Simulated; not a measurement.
# DyBr, a composed functional: a self-consistent calculation at fixed positions

Program: an electronic-structure code (development build), plane waves with its own PAW datasets. The cell is a known structure type with other elements put in, then strained and with its atoms displaced. It was generated, and needn't be a real material.

## Input

Lengths are in Å, energies in eV and positions fractional. Keys for the starting density, mixing and convergence are left out.

```yaml
crystal:
  lattice:
    - [4.388666, 0.002527, 0.003869]
    - [0.002527, 4.38495, -0.001188]
    - [0.004805, -0.001475, 5.454995]
  atoms:
    - { symbol: Dy, position: [0.547526, 0.482052, 0.490891] }
    - { symbol: Br, position: [0.909553, 0.937924, 0.981457] }
kpoints:
  mp_grid: { grid: [4, 4, 4], shift: [0.0, 0.0, 0.0] }
magnetization:
  spin_polarized: false
scf:
  occupations: { method: fermi_dirac }
  lower_state_search: "off"
hamiltonian:
  pseudopotentials: { kind: paw }
  xc: { exchange: slater, correlation: lda }
basis:
  ecutwfc: 420
```

## Result

- Free energy: -13081.8523 eV per cell, -6540.9262 eV per atom (its zero depends on the PAW datasets)
- Energy extrapolated to zero smearing: -13081.4223 eV per cell
- Valence electrons: 27
- k-points at the start of the run: 36
- Spin: not polarised

Electrons near each atom are the smooth valence density's integral over a sphere (radii in Å: Dy 1.40, Br 1.40). The spheres may overlap, only waves up to 11 Å⁻¹ are summed, and the values aren't ionic charges.

| Atom | Electrons |
|---|---|
| Dy 1 | 17.74 |
| Br 2 | 5.95 |

Long-wave Fourier components of the smooth valence density, as its integral over the cell times exp(-iG·r), in electrons:

| h k l | d, Å | Re | Im |
|---|---|---|---|
| 0 0 1 | 5.455 | -11.3 | -0.32 |
| 1 0 0 | 4.389 | -10.8 | 7.12 |
| 0 1 0 | 4.385 | -11.0 | 0.08 |
| 1 0 1 | 3.422 | 16.2 | -1.05 |
| 0 1 -1 | 3.419 | 17.2 | 1.73 |
| 0 1 1 | 3.417 | 16.7 | 4.07 |
| 1 0 -1 | 3.417 | 16.1 | -3.25 |
| 1 1 0 | 3.104 | 14.5 | 0.04 |
| 1 -1 0 | 3.100 | 14.9 | -4.67 |
| 0 0 2 | 2.728 | 14.3 | 1.92 |
| 1 1 1 | 2.699 | -10.8 | 3.48 |
| 1 -1 1 | 2.697 | -9.03 | 4.77 |
| 1 1 -1 | 2.697 | -10.1 | 4.51 |
| 1 -1 -1 | 2.693 | -8.39 | 5.50 |

This state isn't known to be the ground state.
